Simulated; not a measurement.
# Rb8P12, PBE: a self-consistent calculation at fixed positions

Program: an electronic-structure code (development build), plane waves with its own PAW datasets. The cell is a slab in vacuum. It was generated, and needn't be a real material.

## Input

Lengths are in Å, energies in eV and positions fractional. Keys for the starting density, mixing and convergence are left out.

```yaml
crystal:
  lattice:
    - [6.458678, 0.0, 0.0]
    - [-0.57657, 6.410027, 0.0]
    - [0.0, 0.0, 23.901299]
  atoms:
    - { symbol: Rb, position: [0.002376, 0.548939, 0.178904] }
    - { symbol: Rb, position: [0.49417, 0.055864, 0.471287] }
    - { symbol: Rb, position: [0.58881, 0.028765, 0.180362] }
    - { symbol: Rb, position: [0.044935, 0.484225, 0.473848] }
    - { symbol: Rb, position: [0.803853, 0.298798, 0.034915] }
    - { symbol: Rb, position: [0.289961, 0.803405, 0.323945] }
    - { symbol: Rb, position: [0.295866, 0.8066, 0.022806] }
    - { symbol: Rb, position: [0.772955, 0.278976, 0.324386] }
    - { symbol: P, position: [0.503162, 0.484385, 0.217841] }
    - { symbol: P, position: [0.981045, 0.964284, 0.51425] }
    - { symbol: P, position: [0.482554, 0.502823, 0.136553] }
    - { symbol: P, position: [0.984507, 0.973329, 0.43336] }
    - { symbol: P, position: [0.111383, 0.091238, 0.132976] }
    - { symbol: P, position: [0.572055, 0.556669, 0.428818] }
    - { symbol: P, position: [0.11079, 0.091848, 0.21416] }
    - { symbol: P, position: [0.556524, 0.561025, 0.512628] }
    - { symbol: P, position: [0.27095, 0.287082, 0.262663] }
    - { symbol: P, position: [0.770852, 0.761227, 0.561408] }
    - { symbol: P, position: [0.292559, 0.285316, 0.098301] }
    - { symbol: P, position: [0.762998, 0.779556, 0.383361] }
kpoints:
  mp_grid: { grid: [3, 3, 1], shift: [0.5, 0.5, 0.0] }
magnetization:
  spin_polarized: false
scf:
  occupations: { method: fermi_dirac }
  lower_state_search: "off"
hamiltonian:
  pseudopotentials: { kind: paw }
  xc: pbe
basis:
  ecutwfc: 420
```

## Result

- Free energy: -35210.0898 eV per cell, -1760.5045 eV per atom (its zero depends on the PAW datasets)
- Energy extrapolated to zero smearing: -35210.0185 eV per cell
- Valence electrons: 132
- k-points at the start of the run: 5
- Spin: not polarised

Electrons near each atom are the smooth valence density's integral over a sphere (radii in Å: Rb 1.40, P 1.39). The spheres may overlap, only waves up to 11 Å⁻¹ are summed, and the values aren't ionic charges.

| Atom | Electrons |
|---|---|
| Rb 1 | 7.51 |
| Rb 2 | 7.49 |
| Rb 3 | 7.51 |
| Rb 4 | 7.49 |
| Rb 5 | 7.45 |
| Rb 6 | 7.47 |
| Rb 7 | 7.44 |
| Rb 8 | 7.47 |
| P 9 | 5.04 |
| P 10 | 5.00 |
| P 11 | 5.21 |
| P 12 | 5.02 |
| P 13 | 5.49 |
| P 14 | 4.98 |
| P 15 | 5.34 |
| P 16 | 4.87 |
| P 17 | 5.03 |
| P 18 | 4.67 |
| P 19 | 5.42 |
| P 20 | 4.80 |

Long-wave Fourier components of the smooth valence density, as its integral over the cell times exp(-iG·r), in electrons:

| h k l | d, Å | Re | Im |
|---|---|---|---|
| 0 0 1 | 23.901 | -15.3 | -67.5 |
| 0 0 2 | 11.951 | 17.1 | -9.98 |
| 0 0 3 | 7.967 | -22.8 | -13.0 |
| 1 0 0 | 6.433 | -1.63 | 0.09 |
| 0 1 0 | 6.410 | -0.48 | -2.85 |
| 1 0 1 | 6.212 | -6.76 | -9.88 |
| 1 0 -1 | 6.212 | 3.95 | -14.8 |
| 0 1 1 | 6.191 | -10.9 | -10.9 |
| 0 1 -1 | 6.191 | 6.98 | -13.2 |
| 0 0 4 | 5.975 | 14.9 | 6.21 |
| 1 0 2 | 5.664 | -2.98 | 5.97 |
| 1 0 -2 | 5.664 | 7.22 | 6.38 |
| 0 1 2 | 5.649 | -5.94 | 11.1 |
| 0 1 -2 | 5.649 | 8.49 | 5.57 |

This state isn't known to be the ground state.
